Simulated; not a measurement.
# FeO3Ba, HSE06: a self-consistent calculation at fixed positions

Program: an electronic-structure code (development build), plane waves with its own PAW datasets. The cell is strained, with displaced atoms. It was generated, and needn't be a real material.

## Input

Lengths are in Å, energies in eV and positions fractional. Keys for the starting density, mixing and convergence are left out.

```yaml
crystal:
  lattice:
    - [4.05734, 0.008336, -0.003109]
    - [0.008336, 4.020913, 0.016067]
    - [-0.003109, 0.016067, 4.058229]
  atoms:
    - { symbol: Fe, position: [0.521832, 0.50156, 0.518379], spin: 4.0 }
    - { symbol: O, position: [0.512484, 0.475376, 0.990589] }
    - { symbol: O, position: [0.002645, 0.473886, 0.527303] }
    - { symbol: O, position: [0.479509, 0.000429, 0.512875] }
    - { symbol: Ba, position: [0.004388, 0.009651, 0.973359] }
kpoints:
  mp_grid: { grid: [3, 3, 3], shift: [0, 0, 0] }
magnetization:
  spin_polarized: true
scf:
  occupations: { method: fermi_dirac }
hamiltonian:
  pseudopotentials: { kind: paw }
  xc: hse06
basis:
  ecutwfc: 420
```

## Result

The hybrid ran on the mesh above. Its free energy and density were then corrected to a 5×5×5 mesh, by adding the change that a PBE run showed between the two meshes.

- Free energy: -12136.9071 eV per cell, -2427.3814 eV per atom (its zero depends on the PAW datasets)
- Valence electrons: 44
- k-points at the start of the run: 14
- Spin: collinear
- Total spin moment of the cell: about 4.0 μB

Electrons near each atom are the smooth valence density's integral over a sphere (radii in Å: Fe 1.40, O 0.95, Ba 1.40). The spheres may overlap, only waves up to 11 Å⁻¹ are summed, and the values aren't ionic charges. The spin moments are the program's own, from other spheres that don't overlap.

| Atom | Electrons | Spin moment, μB |
|---|---|---|
| Fe 1 | 15.73 | 3.62 |
| O 2 | 5.64 | 0.02 |
| O 3 | 5.65 | 0.01 |
| O 4 | 5.65 | 0.01 |
| Ba 5 | 7.41 | 0.01 |

Long-wave Fourier components of the smooth valence density, as its integral over the cell times exp(-iG·r), in electrons:

| h k l | d, Å | Re | Im |
|---|---|---|---|
| 0 0 1 | 4.058 | -12.4 | 4.00 |
| 1 0 0 | 4.057 | -12.4 | 1.26 |
| 0 1 0 | 4.021 | -12.4 | -1.86 |
| 1 0 -1 | 2.872 | 9.49 | 0.00 |
| 0 1 1 | 2.868 | 9.55 | -1.64 |
| 1 0 1 | 2.867 | 9.24 | -1.19 |
| 1 1 0 | 2.862 | 9.45 | -2.74 |
| 1 -1 0 | 2.850 | 9.37 | -2.07 |
| 0 1 -1 | 2.845 | 9.11 | 1.13 |
| 1 1 1 | 2.344 | 3.68 | 3.22 |
| 1 -1 -1 | 2.340 | 3.13 | -0.46 |
| 1 1 -1 | 2.334 | 3.04 | 1.80 |
| 1 -1 1 | 2.325 | 3.28 | 0.95 |
| 0 0 2 | 2.029 | 18.1 | -2.75 |

This state isn't known to be the ground state. A hybrid can settle in a wrong state on a partly filled d or f shell, so these values are doubtful.
